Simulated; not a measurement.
# Bi2Mg2Ba, a composed functional: a self-consistent calculation at fixed positions

Program: an electronic-structure code (development build), plane waves with its own PAW datasets. The cell is strained, with displaced atoms. It was generated, and needn't be a real material.

## Input

Lengths are in Å, energies in eV and positions fractional. Keys for the starting density, mixing and convergence are left out.

```yaml
crystal:
  lattice:
    - [2.619364, 4.17452, 0.135135]
    - [-2.250808, 3.961734, -0.080737]
    - [0.365118, 0.05312, 8.402592]
  atoms:
    - { symbol: Bi, position: [0.354416, 0.325311, 0.263368] }
    - { symbol: Bi, position: [0.69172, 0.651966, 0.739777] }
    - { symbol: Mg, position: [0.362838, 0.305594, 0.642468] }
    - { symbol: Mg, position: [0.675278, 0.676298, 0.379466] }
    - { symbol: Ba, position: [0.002817, 0.994736, 0.044124] }
kpoints:
  mp_grid: { grid: [3, 3, 1], shift: [0, 0, 0] }
magnetization:
  spin_polarized: false
scf:
  occupations: { method: fermi_dirac }
hamiltonian:
  pseudopotentials: { kind: paw }
  xc:
    exchange: pbe
    correlation: pbe
    exx: [{ coeff: 0.168, omega: 1.194 }, { coeff: 0.094 }]
basis:
  ecutwfc: 420
```

## Result

The hybrid ran on the mesh above. Its free energy and density were then corrected to a 4×5×2 mesh, by adding the change that a PBE run showed between the two meshes.

- Free energy: -34598.1764 eV per cell, -6919.6353 eV per atom (its zero depends on the PAW datasets)
- Valence electrons: 60
- k-points at the start of the run: 5
- Spin: not polarised

Electrons near each atom are the smooth valence density's integral over a sphere (radii in Å: Bi 1.40, Mg 1.40, Ba 1.40). The spheres may overlap, only waves up to 11 Å⁻¹ are summed, and the values aren't ionic charges.

| Atom | Electrons |
|---|---|
| Bi 1 | 13.08 |
| Bi 2 | 13.02 |
| Mg 3 | 8.86 |
| Mg 4 | 8.86 |
| Ba 5 | 7.38 |

Long-wave Fourier components of the smooth valence density, as the integral over the cell of the density times exp(-iG·r), in electrons:

| h k l | d, Å | Re | Im |
|---|---|---|---|
| 0 0 1 | 8.378 | -6.60 | -1.35 |
| 1 0 0 | 4.329 | -13.9 | 2.52 |
| 0 0 2 | 4.189 | -17.8 | -2.31 |
| 1 1 0 | 4.056 | -13.6 | 1.39 |
| 0 1 0 | 4.005 | -11.7 | -0.95 |
| 1 0 1 | 3.980 | 3.21 | -1.79 |
| 1 0 -1 | 3.724 | 18.4 | -1.02 |
| 0 1 -1 | 3.714 | 15.6 | 2.03 |
| 1 1 1 | 3.661 | 18.0 | -2.11 |
| 1 1 -1 | 3.640 | 3.57 | 2.45 |
| 0 1 1 | 3.521 | 3.37 | -2.17 |
| 1 0 2 | 3.141 | 2.29 | -0.80 |
| 0 1 -2 | 2.999 | 22.1 | 5.08 |
| 1 1 2 | 2.925 | 20.4 | -4.68 |

This state isn't known to be the ground state.
